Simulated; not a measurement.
# PaNa3F8, PBE: a self-consistent calculation at fixed positions

Program: an electronic-structure code (development build), plane waves with its own PAW datasets. The cell is disordered. It was generated, and needn't be a real material.

## Input

Lengths are in Å, energies in eV and positions fractional. Keys for the starting density, mixing and convergence are left out.

```yaml
crystal:
  lattice:
    - [5.422318, 0.924564, 0.300992]
    - [-1.399549, 5.583234, -0.229842]
    - [-0.843543, -0.101278, 5.679781]
  atoms:
    - { symbol: Pa, position: [0.501366, 0.446164, 0.185633] }
    - { symbol: Na, position: [0.81247, 0.048812, 0.907098] }
    - { symbol: Na, position: [0.086235, 0.612336, 0.750589] }
    - { symbol: Na, position: [0.292831, 0.126746, 0.634425] }
    - { symbol: F, position: [0.393283, 0.936569, 0.008784] }
    - { symbol: F, position: [0.93511, 0.200482, 0.309441] }
    - { symbol: F, position: [0.917475, 0.882722, 0.461512] }
    - { symbol: F, position: [0.922092, 0.700969, 0.125331] }
    - { symbol: F, position: [0.675836, 0.40308, 0.717652] }
    - { symbol: F, position: [0.222426, 0.926397, 0.24726] }
    - { symbol: F, position: [0.461986, 0.760442, 0.529986] }
    - { symbol: F, position: [0.577269, 0.929378, 0.304384] }
kpoints:
  mp_grid: { grid: [4, 3, 3], shift: [0.0, 0.0, 0.0] }
magnetization:
  spin_polarized: false
scf:
  occupations: { method: fermi_dirac }
  lower_state_search: "off"
hamiltonian:
  pseudopotentials: { kind: paw }
  xc: pbe
basis:
  ecutwfc: 420
```

## Result

- Free energy: -24566.9718 eV per cell, -2047.2476 eV per atom (its zero depends on the PAW datasets)
- Energy extrapolated to zero smearing: -24566.6833 eV per cell
- Valence electrons: 96
- k-points at the start of the run: 19
- Spin: not polarised

Electrons near each atom are the smooth valence density's integral over a sphere (radii in Å: Pa 1.40, Na 1.40, F 0.96). The spheres may overlap, only waves up to 11 Å⁻¹ are summed, and the values aren't ionic charges.

| Atom | Electrons |
|---|---|
| Pa 1 | 9.38 |
| Na 2 | 8.21 |
| Na 3 | 8.23 |
| Na 4 | 8.26 |
| F 5 | 6.65 |
| F 6 | 6.59 |
| F 7 | 6.57 |
| F 8 | 6.62 |
| F 9 | 6.63 |
| F 10 | 6.57 |
| F 11 | 6.62 |
| F 12 | 6.60 |

Long-wave Fourier components of the smooth valence density, as its integral over the cell times exp(-iG·r), in electrons:

| h k l | d, Å | Re | Im |
|---|---|---|---|
| 0 1 0 | 5.740 | 16.4 | 9.82 |
| 0 0 1 | 5.715 | -2.64 | -8.00 |
| 1 0 0 | 5.467 | -2.63 | 1.75 |
| 1 0 -1 | 4.154 | -0.90 | 1.40 |
| 1 -1 0 | 4.129 | -3.91 | -6.91 |
| 0 1 -1 | 4.109 | -7.61 | 8.46 |
| 0 1 1 | 3.994 | 3.32 | -10.1 |
| 1 1 0 | 3.808 | 4.86 | -2.36 |
| 1 0 1 | 3.775 | 2.78 | 6.18 |
| 1 -1 -1 | 3.432 | -11.4 | 2.97 |
| 1 1 -1 | 3.302 | 6.85 | 10.1 |
| 1 -1 1 | 3.268 | -2.25 | -9.49 |
| 1 1 1 | 3.051 | -5.33 | 4.91 |
| 0 2 0 | 2.870 | 8.29 | 2.89 |

This state isn't known to be the ground state.
